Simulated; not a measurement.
# Bi2Cl4Cu2S2, PBEsol: a self-consistent calculation at fixed positions

Program: an electronic-structure code (development build), plane waves with its own PAW datasets. The cell is strained, with displaced atoms. It was generated, and needn't be a real material.

## Input

Lengths are in Å, energies in eV and positions fractional. Keys for the starting density, mixing and convergence are left out.

```yaml
crystal:
  lattice:
    - [4.159233, 0.092813, -0.022456]
    - [1.93012, -6.295463, 0.06021]
    - [0.048641, 0.096067, -8.681115]
  atoms:
    - { symbol: Bi, position: [0.311208, 0.392739, 0.749359] }
    - { symbol: Bi, position: [0.696065, 0.59277, 0.252294] }
    - { symbol: Cl, position: [0.364403, 0.293904, 0.442017] }
    - { symbol: Cl, position: [0.641301, 0.706813, 0.935928] }
    - { symbol: Cl, position: [0.632548, 0.707874, 0.55053] }
    - { symbol: Cl, position: [0.362005, 0.291795, 0.058026] }
    - { symbol: Cu, position: [0.003232, 0.003654, 0.5038], spin: 1.0 }
    - { symbol: Cu, position: [0.015015, 0.992043, 0.001582], spin: 1.0 }
    - { symbol: S, position: [0.921741, 0.138903, 0.747432] }
    - { symbol: S, position: [0.086843, 0.876292, 0.25376] }
kpoints:
  mp_grid: { grid: [5, 3, 2], shift: [0.0, 0.0, 0.0] }
magnetization:
  spin_polarized: true
scf:
  occupations: { method: fermi_dirac, width: 0.0186 }
hamiltonian:
  pseudopotentials: { kind: paw }
  xc: pbesol
basis:
  ecutwfc: 420
```

## Result

- Free energy: -43680.0641 eV per cell, -4368.0064 eV per atom (its zero depends on the PAW datasets)
- Energy extrapolated to zero smearing: -43680.0641 eV per cell
- Valence electrons: 108
- k-points at the start of the run: 16
- Spin: collinear, with every site's spin moment under 0.01 μB

Electrons near each atom are the smooth valence density's integral over a sphere (radii in Å: Bi 1.40, Cl 1.28, Cu 1.40, S 1.32). The spheres may overlap, only waves up to 11 Å⁻¹ are summed, and the values aren't ionic charges.

| Atom | Electrons |
|---|---|
| Bi 1 | 12.62 |
| Bi 2 | 12.55 |
| Cl 3 | 6.16 |
| Cl 4 | 6.14 |
| Cl 5 | 6.16 |
| Cl 6 | 6.15 |
| Cu 7 | 18.40 |
| Cu 8 | 18.27 |
| S 9 | 5.36 |
| S 10 | 5.29 |

Long-wave Fourier components of the smooth valence density, as its integral over the cell times exp(-iG·r), in electrons:

| h k l | d, Å | Re | Im |
|---|---|---|---|
| 0 0 1 | 8.679 | -0.65 | 0.19 |
| 0 1 0 | 6.336 | 15.6 | -0.73 |
| 0 1 -1 | 5.172 | -12.5 | 0.46 |
| 0 1 1 | 5.065 | 12.6 | 1.51 |
| 0 0 2 | 4.340 | 19.1 | -0.20 |
| 1 0 0 | 4.003 | 19.3 | -1.86 |
| 1 1 0 | 3.896 | 23.5 | -2.03 |
| 1 0 1 | 3.659 | 9.44 | -1.27 |
| 0 1 -2 | 3.618 | 39.1 | 2.74 |
| 1 0 -1 | 3.612 | -9.03 | -1.18 |
| 1 1 1 | 3.558 | -10.8 | -0.08 |
| 1 1 -1 | 3.551 | 10.3 | 0.53 |
| 0 1 2 | 3.544 | 37.0 | -0.06 |
| 0 2 0 | 3.168 | 21.4 | 1.34 |

This state isn't known to be the ground state.
